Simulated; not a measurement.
# Ru4Nd, a composed functional: a self-consistent calculation at fixed positions

Program: an electronic-structure code (development build), plane waves with its own PAW datasets. The system is an isolated atom, molecule or cluster in a periodic box.

## Input

Lengths are in Å, energies in eV and positions fractional. Keys for the starting density, mixing and convergence are left out.

```yaml
crystal:
  lattice:
    - [12.407791, 0.0, 0.0]
    - [0.0, 12.377073, 0.0]
    - [0.0, 0.0, 11.870599]
  atoms:
    - { symbol: Ru, position: [0.561940546, 0.641907871, 0.546475349] }
    - { symbol: Nd, position: [0.419636689, 0.461778073, 0.626629421] }
    - { symbol: Ru, position: [0.357205612, 0.584540047, 0.421029677] }
    - { symbol: Ru, position: [0.440898048, 0.358092129, 0.373370579] }
    - { symbol: Ru, position: [0.642794388, 0.416622975, 0.506720838] }
kpoints:
  mp_grid: { grid: [1, 1, 1], shift: [0.0, 0.0, 0.0] }
magnetization:
  spin_polarized: false
scf:
  occupations: { method: fermi_dirac, width: 0.0478 }
  lower_state_search: standard
hamiltonian:
  pseudopotentials: { kind: paw }
  xc: { exchange: r2scan, correlation: pbesol }
basis:
  ecutwfc: 500
```

## Result

- Free energy: -30923.4290 eV per cell, -6184.6858 eV per atom (its zero depends on the PAW datasets)
- Energy extrapolated to zero smearing: -30923.3163 eV per cell
- Valence electrons: 78
- k-points at the start of the run: 1
- Spin: not polarised

Electrons near each atom are the smooth valence density's integral over a sphere (radii in Å: Ru 1.40, Nd 1.40). The spheres may overlap, only waves up to 11 Å⁻¹ are summed, and the values aren't ionic charges.

| Atom | Electrons |
|---|---|
| Ru 1 | 14.65 |
| Nd 2 | 11.50 |
| Ru 3 | 14.65 |
| Ru 4 | 14.60 |
| Ru 5 | 14.61 |

Long-wave Fourier components of the smooth valence density, as its integral over the cell times exp(-iG·r), in electrons:

| h k l | d, Å | Re | Im |
|---|---|---|---|
| 1 0 0 | 12.408 | -59.8 | -5.92 |
| 0 1 0 | 12.377 | -59.1 | -2.91 |
| 0 0 1 | 11.871 | -64.1 | -4.19 |
| 1 1 0 | 8.763 | 46.3 | 8.04 |
| 1 -1 0 | 8.763 | 42.7 | 2.96 |
| 1 0 1 | 8.577 | 41.1 | 3.70 |
| 1 0 -1 | 8.577 | 55.8 | -1.10 |
| 0 1 1 | 8.567 | 42.9 | 1.17 |
| 0 1 -1 | 8.567 | 54.3 | -1.30 |
| 1 1 1 | 7.050 | -27.8 | -3.03 |
| 1 1 -1 | 7.050 | -49.7 | 0.23 |
| 1 -1 1 | 7.050 | -35.0 | -0.48 |
| 1 -1 -1 | 7.050 | -31.5 | -3.73 |
| 2 0 0 | 6.204 | 20.6 | 8.96 |

This state isn't known to be the ground state.
